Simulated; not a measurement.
# PbVF6, PBE with spin-orbit coupling: a self-consistent calculation at fixed positions

Program: an electronic-structure code (development build), plane waves with its own PAW datasets. The cell is a known structure type with other elements put in, at an estimated volume. It was generated, and needn't be a real material.

## Input

Lengths are in Å, energies in eV and positions fractional. Keys for the starting density, mixing and convergence are left out.

```yaml
crystal:
  lattice:
    - [2.657821, 4.603479, 0.0]
    - [-2.657821, 4.603479, 0.0]
    - [0.0, -3.068982, 4.761295]
  atoms:
    - { symbol: Pb, position: [0.5, 0.5, 0.5] }
    - { symbol: V, position: [0.0, 0.0, 0.0], spin: 2, spin_axis: [0.0, -0.54178, 0.84052] }
    - { symbol: F, position: [0.239, 0.619, 0.76] }
    - { symbol: F, position: [0.902, 0.239, 0.76] }
    - { symbol: F, position: [0.619, 0.902, 0.76] }
    - { symbol: F, position: [0.761, 0.381, 0.24] }
    - { symbol: F, position: [0.098, 0.761, 0.24] }
    - { symbol: F, position: [0.381, 0.098, 0.24] }
kpoints:
  mp_grid: { grid: [4, 4, 4], shift: [0.0, 0.0, 0.5] }
magnetization:
  noncollinear: true
  spin_orbit: true
scf:
  occupations: { method: fermi_dirac, width: 0.0338 }
hamiltonian:
  pseudopotentials: { kind: paw_fr }
  xc: pbe
basis:
  ecutwfc: 420
```

## Result

- Free energy: -19709.6681 eV per cell, -2463.7085 eV per atom (its zero depends on the PAW datasets)
- Energy extrapolated to zero smearing: -19709.6627 eV per cell
- Valence electrons: 69
- k-points at the start of the run: 32
- Spin: spinor wavefunctions
- Total spin moment of the cell: about (0.0, -1.2, 0.0) μB

Electrons near each atom are the smooth valence density's integral over a sphere (radii in Å: Pb 1.40, V 1.40, F 0.96). The spheres may overlap, only waves up to 11 Å⁻¹ are summed, and the values aren't ionic charges. The spin moments are the program's own, under a smooth weight round each atom that overlaps its neighbours', so an atom can show some of a neighbour's spin and they needn't add up to the total.

| Atom | Electrons | Spin moment (x, y, z), μB |
|---|---|---|
| Pb 1 | 12.13 | -0.01, 0.10, 0.00 |
| V 2 | 12.34 | 0.00, -1.42, 0.00 |
| F 3 | 6.70 | 0.00, -0.02, 0.00 |
| F 4 | 6.70 | 0.00, -0.02, 0.00 |
| F 5 | 6.70 | 0.00, -0.02, 0.00 |
| F 6 | 6.70 | 0.00, -0.02, 0.00 |
| F 7 | 6.70 | 0.00, -0.02, 0.00 |
| F 8 | 6.70 | 0.00, -0.02, 0.00 |

Long-wave Fourier components of the smooth valence density, as its integral over the cell times exp(-iG·r), in electrons:

| h k l | d, Å | Re | Im |
|---|---|---|---|
| 0 0 1 | 4.761 | 2.39 | 0.00 |
| 0 1 0 | 4.382 | 1.96 | 0.00 |
| 1 0 0 | 4.382 | 1.96 | 0.00 |
| 1 1 -1 | 4.381 | 1.96 | 0.00 |
| 1 1 0 | 3.869 | 21.8 | 0.00 |
| 0 1 -1 | 3.869 | 21.8 | 0.00 |
| 1 0 -1 | 3.869 | 21.8 | 0.00 |
| 0 1 1 | 2.822 | 12.2 | 0.00 |
| 1 0 1 | 2.822 | 12.2 | 0.00 |
| 1 1 -2 | 2.822 | 12.2 | 0.00 |
| 1 -1 0 | 2.658 | -0.77 | 0.00 |
| 1 2 -1 | 2.658 | -0.77 | 0.00 |
| 2 1 -1 | 2.658 | -0.77 | 0.00 |
| 1 1 1 | 2.427 | -0.03 | 0.00 |

This state isn't known to be the ground state.
